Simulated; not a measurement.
# MnRh, a composed functional: a self-consistent calculation at fixed positions

Program: an electronic-structure code (development build), plane waves with its own PAW datasets. The cell is a known structure type with other elements put in, at an estimated volume. It was generated, and needn't be a real material.

## Input

Lengths are in Å, energies in eV and positions fractional. Keys for the starting density, mixing and convergence are left out.

```yaml
crystal:
  lattice:
    - [3.023902, 0.0, 0.0]
    - [0.0, 3.023902, 0.0]
    - [0.0, 0.0, 3.023902]
  atoms:
    - { symbol: Mn, position: [0.5, 0.5, 0.5] }
    - { symbol: Rh, position: [0.0, 0.0, 0.0] }
kpoints:
  mp_grid: { grid: [6, 6, 6], shift: [0.5, 0.5, 0.5] }
magnetization:
  spin_polarized: false
scf:
  occupations: { method: fermi_dirac }
  lower_state_search: "off"
hamiltonian:
  pseudopotentials: { kind: paw }
  xc: { exchange: r2scan, correlation: pbe }
basis:
  ecutwfc: 500
```

## Result

- Free energy: -10316.7148 eV per cell, -5158.3574 eV per atom (its zero depends on the PAW datasets)
- Energy extrapolated to zero smearing: -10316.6308 eV per cell
- Valence electrons: 32
- k-points at the start of the run: 10
- Spin: not polarised

Electrons near each atom are the smooth valence density's integral over a sphere (radii in Å: Mn 1.40, Rh 1.40). The spheres may overlap, only waves up to 11 Å⁻¹ are summed, and the values aren't ionic charges.

| Atom | Electrons |
|---|---|
| Mn 1 | 14.58 |
| Rh 2 | 16.35 |

Long-wave Fourier components of the smooth valence density, as its integral over the cell times exp(-iG·r), in electrons:

| h k l | d, Å | Re | Im |
|---|---|---|---|
| 0 0 1 | 3.024 | 0.35 | 0.00 |
| 0 1 0 | 3.024 | 0.35 | 0.00 |
| 1 0 0 | 3.024 | 0.35 | 0.00 |
| 0 1 1 | 2.138 | 15.3 | 0.00 |
| 0 1 -1 | 2.138 | 15.3 | 0.00 |
| 1 0 1 | 2.138 | 15.3 | 0.00 |
| 1 0 -1 | 2.138 | 15.3 | 0.00 |
| 1 1 0 | 2.138 | 15.3 | 0.00 |
| 1 -1 0 | 2.138 | 15.3 | 0.00 |
| 1 1 1 | 1.746 | -1.18 | 0.00 |
| 1 1 -1 | 1.746 | -1.18 | 0.00 |
| 1 -1 1 | 1.746 | -1.18 | 0.00 |
| 1 -1 -1 | 1.746 | -1.18 | 0.00 |
| 0 0 2 | 1.512 | 9.07 | 0.00 |

This state isn't known to be the ground state.
